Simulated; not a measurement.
# Bi8Sn4, PBE: a self-consistent calculation at fixed positions

Program: an electronic-structure code (development build), plane waves with its own PAW datasets. The cell is a known structure type with other elements put in, at an estimated volume. It was generated, and needn't be a real material.

## Input

Lengths are in Å, energies in eV and positions fractional. Keys for the starting density, mixing and convergence are left out.

```yaml
crystal:
  lattice:
    - [8.168368, 0.0, 0.0]
    - [0.0, 9.650477, 0.0]
    - [0.0, 0.0, 4.643381]
  atoms:
    - { symbol: Bi, position: [0.022, 0.845, 0.25] }
    - { symbol: Bi, position: [0.978, 0.155, 0.75] }
    - { symbol: Bi, position: [0.522, 0.655, 0.25] }
    - { symbol: Bi, position: [0.478, 0.345, 0.75] }
    - { symbol: Bi, position: [0.644, 0.075, 0.25] }
    - { symbol: Bi, position: [0.356, 0.925, 0.75] }
    - { symbol: Bi, position: [0.144, 0.425, 0.25] }
    - { symbol: Bi, position: [0.856, 0.575, 0.75] }
    - { symbol: Sn, position: [0.231, 0.074, 0.25] }
    - { symbol: Sn, position: [0.769, 0.926, 0.75] }
    - { symbol: Sn, position: [0.731, 0.426, 0.25] }
    - { symbol: Sn, position: [0.269, 0.574, 0.75] }
kpoints:
  mp_grid: { grid: [3, 2, 4], shift: [0.0, 0.5, 0.0] }
magnetization:
  spin_polarized: false
scf:
  occupations: { method: gaussian, width: 0.0133 }
  lower_state_search: "off"
hamiltonian:
  pseudopotentials: { kind: paw }
  xc: pbe
basis:
  ecutwfc: 420
```

## Result

- Free energy: -123264.5412 eV per cell, -10272.0451 eV per atom (its zero depends on the PAW datasets)
- Energy extrapolated to zero smearing: -123264.5402 eV per cell
- Valence electrons: 176
- k-points at the start of the run: 6
- Spin: not polarised

Electrons near each atom are the smooth valence density's integral over a sphere (radii in Å: Bi 1.40, Sn 1.40). The spheres may overlap, only waves up to 11 Å⁻¹ are summed, and the values aren't ionic charges.

| Atom | Electrons |
|---|---|
| Bi 1 | 12.81 |
| Bi 2 | 12.81 |
| Bi 3 | 12.81 |
| Bi 4 | 12.81 |
| Bi 5 | 12.80 |
| Bi 6 | 12.80 |
| Bi 7 | 12.80 |
| Bi 8 | 12.80 |
| Sn 9 | 12.30 |
| Sn 10 | 12.30 |
| Sn 11 | 12.30 |
| Sn 12 | 12.30 |

Long-wave Fourier components of the smooth valence density, as its integral over the cell times exp(-iG·r), in electrons:

| h k l | d, Å | Re | Im |
|---|---|---|---|
| 1 1 0 | 6.235 | 5.47 | 0.00 |
| 1 -1 0 | 6.235 | 5.47 | 0.00 |
| 0 2 0 | 4.825 | 36.1 | 0.00 |
| 0 1 1 | 4.184 | -2.87 | 0.00 |
| 0 1 -1 | 4.184 | 2.87 | 0.00 |
| 1 2 0 | 4.154 | -0.82 | 0.00 |
| 1 -2 0 | 4.154 | 0.82 | 0.00 |
| 2 0 0 | 4.084 | -9.48 | 0.00 |
| 2 1 0 | 3.761 | -12.4 | 0.00 |
| 2 -1 0 | 3.761 | 12.4 | 0.00 |
| 1 1 1 | 3.724 | -10.1 | 0.00 |
| 1 1 -1 | 3.724 | 10.1 | 0.00 |
| 1 -1 1 | 3.724 | -10.1 | 0.00 |
| 1 -1 -1 | 3.724 | 10.1 | 0.00 |

This state isn't known to be the ground state.
